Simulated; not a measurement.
# O6Ba2Co2, PBE: a self-consistent calculation at fixed positions

Program: an electronic-structure code (development build), plane waves with its own PAW datasets. The cell is strained, with displaced atoms. It was generated, and needn't be a real material.

## Input

Lengths are in Å, energies in eV and positions fractional. Keys for the starting density, mixing and convergence are left out.

```yaml
crystal:
  lattice:
    - [2.81125, 4.818386, 0.035919]
    - [-2.768904, 4.793938, 0.031279]
    - [0.004001, 0.033452, 4.781548]
  atoms:
    - { symbol: O, position: [0.841347, 0.819384, 0.245381] }
    - { symbol: O, position: [0.190298, 0.654976, 0.728342] }
    - { symbol: O, position: [0.317011, 0.829479, 0.246193] }
    - { symbol: O, position: [0.178261, 0.15918, 0.761018] }
    - { symbol: O, position: [0.83723, 0.320389, 0.254278] }
    - { symbol: O, position: [0.650501, 0.184657, 0.747396] }
    - { symbol: Ba, position: [0.352337, 0.307239, 0.254242] }
    - { symbol: Ba, position: [0.654316, 0.667563, 0.724434] }
    - { symbol: Co, position: [0.999988, 0.992747, 0.011714] }
    - { symbol: Co, position: [0.984853, 0.988138, 0.520655] }
kpoints:
  mp_grid: { grid: [4, 4, 4], shift: [0.5, 0.5, 0.5] }
magnetization:
  spin_polarized: false
scf:
  occupations: { method: fermi_dirac }
  lower_state_search: "off"
hamiltonian:
  pseudopotentials: { kind: paw }
  xc: pbe
basis:
  ecutwfc: 420
```

## Result

- Free energy: -25557.3253 eV per cell, -2555.7325 eV per atom (its zero depends on the PAW datasets)
- Energy extrapolated to zero smearing: -25557.1823 eV per cell
- Valence electrons: 90
- k-points at the start of the run: 32
- Spin: not polarised

Electrons near each atom are the smooth valence density's integral over a sphere (radii in Å: O 0.95, Ba 1.40, Co 1.39). The spheres may overlap, only waves up to 11 Å⁻¹ are summed, and the values aren't ionic charges.

| Atom | Electrons |
|---|---|
| O 1 | 5.58 |
| O 2 | 5.56 |
| O 3 | 5.58 |
| O 4 | 5.53 |
| O 5 | 5.56 |
| O 6 | 5.56 |
| Ba 7 | 7.40 |
| Ba 8 | 7.40 |
| Co 9 | 17.34 |
| Co 10 | 17.35 |

Long-wave Fourier components of the smooth valence density, as its integral over the cell times exp(-iG·r), in electrons:

| h k l | d, Å | Re | Im |
|---|---|---|---|
| 1 0 0 | 4.844 | 26.8 | 0.25 |
| 0 1 0 | 4.807 | 28.7 | 1.03 |
| 1 1 0 | 4.806 | 29.4 | 3.06 |
| 0 0 1 | 4.781 | -1.40 | 0.69 |
| 1 0 1 | 3.417 | 1.99 | -2.76 |
| 1 1 1 | 3.413 | -0.60 | -1.04 |
| 0 1 1 | 3.400 | 2.13 | -1.53 |
| 1 0 -1 | 3.389 | -1.04 | -0.36 |
| 0 1 -1 | 3.381 | 0.14 | -0.99 |
| 1 1 -1 | 3.366 | 0.60 | -2.65 |
| 1 -1 0 | 2.790 | 21.3 | -1.81 |
| 2 1 0 | 2.789 | 20.8 | 2.24 |
| 1 2 0 | 2.768 | 20.7 | 3.69 |
| 2 1 1 | 2.423 | -1.63 | -1.91 |

This state isn't known to be the ground state.
